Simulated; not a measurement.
# EuF3Cs, PBE +U with spin-orbit coupling: a self-consistent calculation at fixed positions

Program: an electronic-structure code (development build), plane waves with its own PAW datasets. The cell is a known structure type with other elements put in, at an estimated volume. It was generated, and needn't be a real material.

## Input

Lengths are in Å, energies in eV and positions fractional. Keys for the starting density, mixing and convergence are left out.

```yaml
crystal:
  lattice:
    - [5.04139145, 0.0, 0.0]
    - [0.0, 5.04139145, 0.0]
    - [0.0, 0.0, 5.04139145]
  atoms:
    - { symbol: Eu, position: [0.0, 0.0, 0.0] }
    - { symbol: F, position: [0.5, 0.0, 0.0] }
    - { symbol: F, position: [0.0, 0.5, 0.0] }
    - { symbol: F, position: [0.0, 0.0, 0.5] }
    - { symbol: Cs, position: [0.5, 0.5, 0.5] }
kpoints:
  mp_grid: { grid: [4, 4, 4], shift: [0.0, 0.0, 0.0] }
magnetization:
  noncollinear: true
  spin_orbit: true
scf:
  occupations: { method: fermi_dirac, width: 0.0321 }
hamiltonian:
  pseudopotentials: { kind: paw_fr }
  xc: pbe
  hubbard:
    projectors: all-electron-ortho-atomic
    sites: [{ species: Eu, l: f, u: 3.81, j: 0.6 }]
basis:
  ecutwfc: 420
```

## Result

- Free energy: -16879.0238 eV per cell, -3375.8048 eV per atom (its zero depends on the PAW datasets)
- Energy extrapolated to zero smearing: -16879.0013 eV per cell
- Valence electrons: 47
- k-points at the start of the run: 36 (the crystal's symmetry wasn't imposed)
- Spin: spinor wavefunctions, with every site's spin moment under 0.01 μB

Electrons near each atom are the smooth valence density's integral over a sphere (radii in Å: Eu 1.40, F 0.96, Cs 1.40). The spheres may overlap, only waves up to 11 Å⁻¹ are summed, and the values aren't ionic charges.

| Atom | Electrons |
|---|---|
| Eu 1 | 14.61 |
| F 2 | 6.66 |
| F 3 | 6.66 |
| F 4 | 6.66 |
| Cs 5 | 6.67 |

Eigenvalues of the Hubbard occupation matrices (spin and orbital together):

- Eu 1 4f: 0.00 0.00 0.00 0.00 0.00 0.00 0.33 0.33 1.00 1.00 1.00 1.00 1.00 1.00

Long-wave Fourier components of the smooth valence density, as its integral over the cell times exp(-iG·r), in electrons:

| h k l | d, Å | Re | Im |
|---|---|---|---|
| 0 0 1 | 5.041 | 14.0 | 0.00 |
| 0 1 0 | 5.041 | 14.0 | 0.00 |
| 1 0 0 | 5.041 | 14.0 | 0.00 |
| 0 1 1 | 3.565 | 9.03 | 0.00 |
| 0 1 -1 | 3.565 | 9.03 | 0.00 |
| 1 0 1 | 3.565 | 9.03 | 0.00 |
| 1 0 -1 | 3.565 | 9.03 | 0.00 |
| 1 1 0 | 3.565 | 9.03 | 0.00 |
| 1 -1 0 | 3.565 | 9.03 | 0.00 |
| 1 1 1 | 2.911 | -9.68 | 0.00 |
| 1 1 -1 | 2.911 | -9.68 | 0.00 |
| 1 -1 1 | 2.911 | -9.68 | 0.00 |
| 1 -1 -1 | 2.911 | -9.68 | 0.00 |
| 0 0 2 | 2.521 | 25.0 | 0.00 |

A later search on this cell and these settings reached a lower state, so the state above isn't the ground state.
